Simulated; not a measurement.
# Lu2O8Cr2, r2SCAN: a self-consistent calculation at fixed positions

Program: an electronic-structure code (development build), plane waves with its own PAW datasets. The cell is strained, with displaced atoms. It was generated, and needn't be a real material.

## Input

Lengths are in Å, energies in eV and positions fractional. Keys for the starting density, mixing and convergence are left out.

```yaml
crystal:
  lattice:
    - [-3.4329, 3.732978, 2.94335]
    - [3.62632, -3.609772, 3.022963]
    - [3.393491, 3.570363, -2.803652]
  atoms:
    - { symbol: Lu, position: [0.99849, 0.002604, 0.007306] }
    - { symbol: Lu, position: [0.756117, 0.258321, 0.501159] }
    - { symbol: O, position: [0.506594, 0.325159, 0.185679] }
    - { symbol: O, position: [0.079358, 0.398236, 0.324853] }
    - { symbol: O, position: [0.141237, 0.327958, 0.819915] }
    - { symbol: O, position: [0.08225, 0.763391, 0.680533] }
    - { symbol: O, position: [0.24597, 0.914656, 0.323168] }
    - { symbol: O, position: [0.675923, 0.502341, 0.82769] }
    - { symbol: O, position: [0.586066, 0.915634, 0.668907] }
    - { symbol: O, position: [0.667028, 0.851384, 0.182433] }
    - { symbol: Cr, position: [0.508674, 0.509453, 0.014283] }
    - { symbol: Cr, position: [0.261042, 0.759602, 0.508803] }
kpoints:
  mp_grid: { grid: [4, 4, 4], shift: [0.0, 0.5, 0.0] }
magnetization:
  spin_polarized: false
scf:
  occupations: { method: fermi_dirac }
  lower_state_search: "off"
hamiltonian:
  pseudopotentials: { kind: paw }
  xc: r2scan
basis:
  ecutwfc: 500
```

## Result

- Free energy: -40812.0817 eV per cell, -3401.0068 eV per atom (its zero depends on the PAW datasets)
- Energy extrapolated to zero smearing: -40811.9326 eV per cell
- Valence electrons: 126
- k-points at the start of the run: 32
- Spin: not polarised

Electrons near each atom are the smooth valence density's integral over a sphere (radii in Å: Lu 1.40, O 0.95, Cr 1.40). The spheres may overlap, only waves up to 11 Å⁻¹ are summed, and the values aren't ionic charges.

| Atom | Electrons |
|---|---|
| Lu 1 | 22.87 |
| Lu 2 | 22.91 |
| O 3 | 5.81 |
| O 4 | 5.79 |
| O 5 | 5.71 |
| O 6 | 5.90 |
| O 7 | 5.85 |
| O 8 | 5.89 |
| O 9 | 5.89 |
| O 10 | 5.85 |
| Cr 11 | 16.84 |
| Cr 12 | 17.64 |

Long-wave Fourier components of the smooth valence density, as its integral over the cell times exp(-iG·r), in electrons:

| h k l | d, Å | Re | Im |
|---|---|---|---|
| 1 -1 0 | 5.088 | -0.75 | 0.76 |
| 0 0 1 | 5.023 | -0.62 | -1.52 |
| 1 0 0 | 4.707 | 7.30 | 7.81 |
| 0 1 0 | 4.688 | 7.13 | -6.63 |
| 0 1 -1 | 4.525 | 8.19 | 7.64 |
| 1 0 -1 | 4.401 | 6.96 | -6.90 |
| 1 -1 1 | 3.649 | 66.0 | -1.99 |
| 1 -1 -1 | 3.504 | 64.4 | 2.64 |
| 1 1 -1 | 2.977 | -0.88 | 2.42 |
| 1 0 1 | 2.912 | 1.82 | 0.99 |
| 0 1 1 | 2.869 | -0.02 | 0.86 |
| 2 -1 0 | 2.863 | 1.57 | 1.08 |
| 1 -2 0 | 2.850 | 0.33 | -0.43 |
| 1 -2 1 | 2.848 | 0.66 | -0.09 |

This state isn't known to be the ground state.
